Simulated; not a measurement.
# AuF6Cs2Zn6P4, r2SCAN: a self-consistent calculation at fixed positions

Program: an electronic-structure code (development build), plane waves with its own PAW datasets. The cell is a stack of two films. It was generated, and needn't be a real material.

## Input

Lengths are in Å, energies in eV and positions fractional. Keys for the starting density, mixing and convergence are left out.

```yaml
crystal:
  lattice:
    - [5.242543, 0.105841, -0.018584]
    - [-0.119234, -5.618661, -0.036662]
    - [-0.042104, 0.073733, 12.123055]
  atoms:
    - { symbol: Au, position: [0.532925, 0.181776, 0.237329] }
    - { symbol: F, position: [0.724396, 0.197441, 0.361349] }
    - { symbol: F, position: [0.733183, 0.422834, 0.157875] }
    - { symbol: F, position: [0.739306, 0.95029, 0.157345] }
    - { symbol: F, position: [0.28342, 0.43191, 0.293768] }
    - { symbol: F, position: [0.298828, 0.946088, 0.271824] }
    - { symbol: F, position: [0.314802, 0.19316, 0.086438] }
    - { symbol: Cs, position: [0.835682, 0.688063, 0.363826] }
    - { symbol: Cs, position: [0.205877, 0.659787, 0.064275] }
    - { symbol: Zn, position: [0.55147, 0.803594, 0.898524] }
    - { symbol: Zn, position: [0.521788, 0.299417, 0.900619] }
    - { symbol: Zn, position: [0.061167, 0.842751, 0.664602] }
    - { symbol: Zn, position: [0.57632, 0.844677, 0.667613] }
    - { symbol: Zn, position: [0.072846, 0.295006, 0.659786] }
    - { symbol: Zn, position: [0.058284, 0.314385, 0.910376] }
    - { symbol: P, position: [0.845607, 0.548369, 0.789118] }
    - { symbol: P, position: [0.820664, 0.064696, 0.546847] }
    - { symbol: P, position: [0.346887, 0.582077, 0.540301] }
    - { symbol: P, position: [0.333549, 0.064125, 0.775394] }
kpoints:
  mp_grid: { grid: [4, 3, 2], shift: [0.5, 0.0, 0.5] }
magnetization:
  spin_polarized: false
scf:
  occupations: { method: fermi_dirac }
  lower_state_search: "off"
hamiltonian:
  pseudopotentials: { kind: paw }
  xc: r2scan
basis:
  ecutwfc: 500
```

## Result

- Free energy: -52376.8411 eV per cell, -2756.6758 eV per atom (its zero depends on the PAW datasets)
- Energy extrapolated to zero smearing: -52376.6861 eV per cell
- Valence electrons: 171
- k-points at the start of the run: 12
- Spin: not polarised

Electrons near each atom are the smooth valence density's integral over a sphere (radii in Å: Au 1.40, F 0.96, Cs 1.40, Zn 1.40, P 1.39). The spheres may overlap, only waves up to 11 Å⁻¹ are summed, and the values aren't ionic charges.

| Atom | Electrons |
|---|---|
| Au 1 | 18.72 |
| F 2 | 6.82 |
| F 3 | 6.72 |
| F 4 | 6.71 |
| F 5 | 6.68 |
| F 6 | 6.78 |
| F 7 | 6.69 |
| Cs 8 | 6.73 |
| Cs 9 | 6.73 |
| Zn 10 | 11.16 |
| Zn 11 | 11.36 |
| Zn 12 | 11.65 |
| Zn 13 | 11.67 |
| Zn 14 | 11.52 |
| Zn 15 | 11.29 |
| P 16 | 4.56 |
| P 17 | 4.49 |
| P 18 | 4.17 |
| P 19 | 4.93 |

Long-wave Fourier components of the smooth valence density, as its integral over the cell times exp(-iG·r), in electrons:

| h k l | d, Å | Re | Im |
|---|---|---|---|
| 0 0 1 | 12.122 | 13.3 | -0.07 |
| 0 0 2 | 6.061 | -32.6 | -6.40 |
| 0 1 0 | 5.615 | 10.9 | -19.8 |
| 1 0 0 | 5.239 | -19.6 | 0.87 |
| 0 1 -1 | 5.120 | 11.1 | -12.0 |
| 0 1 1 | 5.070 | -25.4 | -14.7 |
| 1 0 -1 | 4.822 | -22.8 | -24.5 |
| 1 0 1 | 4.796 | -8.44 | 14.9 |
| 0 1 -2 | 4.146 | -24.0 | 20.0 |
| 0 1 2 | 4.093 | -2.89 | -7.17 |
| 0 0 3 | 4.041 | 16.5 | 33.9 |
| 1 0 -2 | 3.978 | 16.4 | 9.99 |
| 1 0 2 | 3.949 | 4.75 | -15.6 |
| 1 -1 0 | 3.912 | -9.22 | 2.92 |

This state isn't known to be the ground state.
